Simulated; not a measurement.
# LuFe2O4, PBE +U: a self-consistent calculation at fixed positions

Program: an electronic-structure code (development build), plane waves with its own PAW datasets. The cell is strained, with displaced atoms. It was generated, and needn't be a real material.

## Input

Lengths are in Å, energies in eV and positions fractional. Keys for the starting density, mixing and convergence are left out.

```yaml
crystal:
  lattice:
    - [3.441376, 0.066842, 0.03519]
    - [-1.662801, 3.054361, 0.00335]
    - [0.047596, -1.999284, 8.663905]
  atoms:
    - { symbol: Lu, position: [0.032771, 0.007702, 0.993138] }
    - { symbol: Fe, position: [0.267454, 0.425303, 0.643311] }
    - { symbol: Fe, position: [0.845802, 0.56157, 0.340444] }
    - { symbol: O, position: [0.098713, 0.247536, 0.389426] }
    - { symbol: O, position: [0.854583, 0.761352, 0.643346] }
    - { symbol: O, position: [0.28255, 0.571211, 0.868298] }
    - { symbol: O, position: [0.722637, 0.416548, 0.118234] }
kpoints:
  mp_grid: { grid: [6, 6, 2], shift: [0.0, 0.0, 0.0] }
magnetization:
  spin_polarized: true
scf:
  occupations: { method: cold, width: 0.2336 }
hamiltonian:
  pseudopotentials: { kind: paw }
  xc: pbe
  hubbard:
    projectors: atomic
    sites: [{ species: Fe, l: d, u: 4.83, j: 0.85 }]
basis:
  ecutwfc: 420
```

## Result

- Free energy: -25962.6574 eV per cell, -3708.9511 eV per atom (its zero depends on the PAW datasets)
- Energy extrapolated to zero smearing: -25962.6587 eV per cell
- Valence electrons: 81
- k-points at the start of the run: 40
- Spin: collinear
- Total spin moment of the cell: about 0.3 μB

Electrons near each atom are the smooth valence density's integral over a sphere (radii in Å: Lu 1.40, Fe 1.40, O 0.95). The spheres may overlap, only waves up to 11 Å⁻¹ are summed, and the values aren't ionic charges. The spin moments are the program's own, from other spheres that don't overlap.

| Atom | Electrons | Spin moment, μB |
|---|---|---|
| Lu 1 | 22.98 | 0.00 |
| Fe 2 | 15.70 | 3.50 |
| Fe 3 | 15.73 | -3.27 |
| O 4 | 5.70 | -0.15 |
| O 5 | 5.69 | 0.26 |
| O 6 | 5.74 | 0.09 |
| O 7 | 5.73 | -0.07 |

Long-wave Fourier components of the smooth valence density, as its integral over the cell times exp(-iG·r), in electrons:

| h k l | d, Å | Re | Im |
|---|---|---|---|
| 0 0 1 | 8.676 | 6.12 | 1.31 |
| 0 0 2 | 4.338 | 11.4 | 1.01 |
| 0 1 -1 | 3.060 | 25.2 | -1.19 |
| 1 0 0 | 3.042 | 26.9 | -4.44 |
| 0 1 0 | 3.011 | -11.0 | -1.97 |
| 1 0 -1 | 2.957 | -9.97 | 4.39 |
| 1 -1 0 | 2.934 | 24.2 | -3.01 |
| 0 0 3 | 2.892 | 37.6 | 2.63 |
| 1 -1 1 | 2.890 | -9.99 | 4.99 |
| 1 0 1 | 2.790 | 25.8 | -7.14 |
| 0 1 -2 | 2.774 | 26.6 | -4.78 |
| 1 -1 -1 | 2.681 | 24.8 | -12.2 |
| 0 1 1 | 2.670 | 20.0 | 1.78 |
| 1 0 -2 | 2.607 | 17.1 | -13.4 |

This state isn't known to be the ground state.
